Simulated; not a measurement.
# As2I6, PBE: a self-consistent calculation at fixed positions

Program: an electronic-structure code (development build), plane waves with its own PAW datasets. The cell is strained, with displaced atoms. It was generated, and needn't be a real material.

## Input

Lengths are in Å, energies in eV and positions fractional. Keys for the starting density, mixing and convergence are left out.

```yaml
crystal:
  lattice:
    - [3.009757, -2.42553, -5.756236]
    - [-0.019151, 4.156684, -5.867543]
    - [4.984586, 6.603046, -0.071273]
  atoms:
    - { symbol: As, position: [0.2033, 0.608051, 0.594001] }
    - { symbol: As, position: [0.802964, 0.400666, 0.401812] }
    - { symbol: I, position: [0.433357, 0.816253, 0.254862] }
    - { symbol: I, position: [0.751179, 0.186558, 0.245004] }
    - { symbol: I, position: [0.066912, 0.504325, 0.245641] }
    - { symbol: I, position: [0.576953, 0.179283, 0.746734] }
    - { symbol: I, position: [0.245276, 0.818532, 0.748786] }
    - { symbol: I, position: [0.929228, 0.511814, 0.748699] }
kpoints:
  mp_grid: { grid: [3, 4, 3], shift: [0.0, 0.5, 0.0] }
magnetization:
  spin_polarized: false
scf:
  occupations: { method: fermi_dirac }
  lower_state_search: "off"
hamiltonian:
  pseudopotentials: { kind: paw }
  xc: pbe
basis:
  ecutwfc: 420
```

## Result

- Free energy: -54790.4772 eV per cell, -6848.8096 eV per atom (its zero depends on the PAW datasets)
- Energy extrapolated to zero smearing: -54790.4771 eV per cell
- Valence electrons: 132
- k-points at the start of the run: 18
- Spin: not polarised

Electrons near each atom are the smooth valence density's integral over a sphere (radii in Å: As 1.40, I 1.40). The spheres may overlap, only waves up to 11 Å⁻¹ are summed, and the values aren't ionic charges.

| Atom | Electrons |
|---|---|
| As 1 | 13.99 |
| As 2 | 14.02 |
| I 3 | 15.11 |
| I 4 | 15.09 |
| I 5 | 15.12 |
| I 6 | 15.09 |
| I 7 | 15.11 |
| I 8 | 15.11 |

Long-wave Fourier components of the smooth valence density, as its integral over the cell times exp(-iG·r), in electrons:

| h k l | d, Å | Re | Im |
|---|---|---|---|
| 0 0 1 | 6.985 | -22.6 | -0.27 |
| 0 1 1 | 6.110 | 6.86 | 0.05 |
| 1 0 0 | 5.828 | 8.83 | 1.04 |
| 1 1 0 | 5.806 | 9.43 | 0.49 |
| 0 1 0 | 5.346 | -25.3 | 1.94 |
| 1 0 -1 | 5.322 | -23.4 | 0.48 |
| 1 1 1 | 5.264 | -26.6 | 1.27 |
| 0 1 2 | 4.097 | 9.43 | -0.67 |
| 1 1 -1 | 3.946 | 11.4 | 0.10 |
| 1 0 1 | 3.936 | 10.9 | 0.78 |
| 1 -1 -1 | 3.619 | -12.7 | -0.05 |
| 1 2 1 | 3.590 | -12.0 | -0.64 |
| 0 0 2 | 3.493 | -60.1 | -1.26 |
| 1 0 -2 | 3.489 | 20.0 | -0.93 |

This state isn't known to be the ground state.
